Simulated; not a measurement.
# Ru4V4, PBEsol: a self-consistent calculation at fixed positions

Program: an electronic-structure code (development build), plane waves with its own PAW datasets. The cell is strained, with displaced atoms. It was generated, and needn't be a real material.

## Input

Lengths are in Å, energies in eV and positions fractional. Keys for the starting density, mixing and convergence are left out.

```yaml
crystal:
  lattice:
    - [5.895469, 0.006784, 0.008909]
    - [0.006784, 5.847127, -0.00945]
    - [0.00465, -0.004933, 3.099584]
  atoms:
    - { symbol: Ru, position: [0.988616, 0.99463, 0.002023] }
    - { symbol: Ru, position: [0.029395, 0.509806, 0.938054] }
    - { symbol: Ru, position: [0.464449, 0.997968, 0.97635] }
    - { symbol: Ru, position: [0.520206, 0.486324, 0.031113] }
    - { symbol: V, position: [0.235981, 0.211006, 0.543736] }
    - { symbol: V, position: [0.255678, 0.760578, 0.495236] }
    - { symbol: V, position: [0.765513, 0.270361, 0.512178] }
    - { symbol: V, position: [0.738554, 0.728038, 0.483238] }
kpoints:
  mp_grid: { grid: [3, 3, 6], shift: [0.5, 0.0, 0.5] }
magnetization:
  spin_polarized: false
scf:
  occupations: { method: fermi_dirac, width: 0.0536 }
  lower_state_search: "off"
hamiltonian:
  pseudopotentials: { kind: paw }
  xc: pbesol
basis:
  ecutwfc: 420
```

## Result

- Free energy: -34807.8232 eV per cell, -4350.9779 eV per atom (its zero depends on the PAW datasets)
- Energy extrapolated to zero smearing: -34807.7727 eV per cell
- Valence electrons: 116
- k-points at the start of the run: 27
- Spin: not polarised

Electrons near each atom are the smooth valence density's integral over a sphere (radii in Å: Ru 1.40, V 1.40). The spheres may overlap, only waves up to 11 Å⁻¹ are summed, and the values aren't ionic charges.

| Atom | Electrons |
|---|---|
| Ru 1 | 15.47 |
| Ru 2 | 15.46 |
| Ru 3 | 15.55 |
| Ru 4 | 15.46 |
| V 5 | 12.90 |
| V 6 | 12.82 |
| V 7 | 12.63 |
| V 8 | 12.61 |

Long-wave Fourier components of the smooth valence density, as its integral over the cell times exp(-iG·r), in electrons:

| h k l | d, Å | Re | Im |
|---|---|---|---|
| 1 0 0 | 5.895 | 1.07 | -2.92 |
| 0 1 0 | 5.847 | 0.56 | 0.61 |
| 1 1 0 | 4.156 | 1.09 | -7.88 |
| 1 -1 0 | 4.147 | -0.07 | -6.06 |
| 0 0 1 | 3.100 | 4.96 | 5.08 |
| 2 0 0 | 2.948 | 3.41 | -0.82 |
| 0 2 0 | 2.924 | 6.36 | -1.64 |
| 1 0 1 | 2.747 | 2.40 | 2.06 |
| 0 1 -1 | 2.742 | -2.81 | -0.40 |
| 1 0 -1 | 2.740 | -4.10 | -5.85 |
| 0 1 1 | 2.735 | 3.81 | -0.20 |
| 2 1 0 | 2.635 | 0.24 | 9.57 |
| 2 -1 0 | 2.630 | -0.98 | 9.93 |
| 1 2 0 | 2.622 | -3.09 | -4.25 |

This state isn't known to be the ground state.
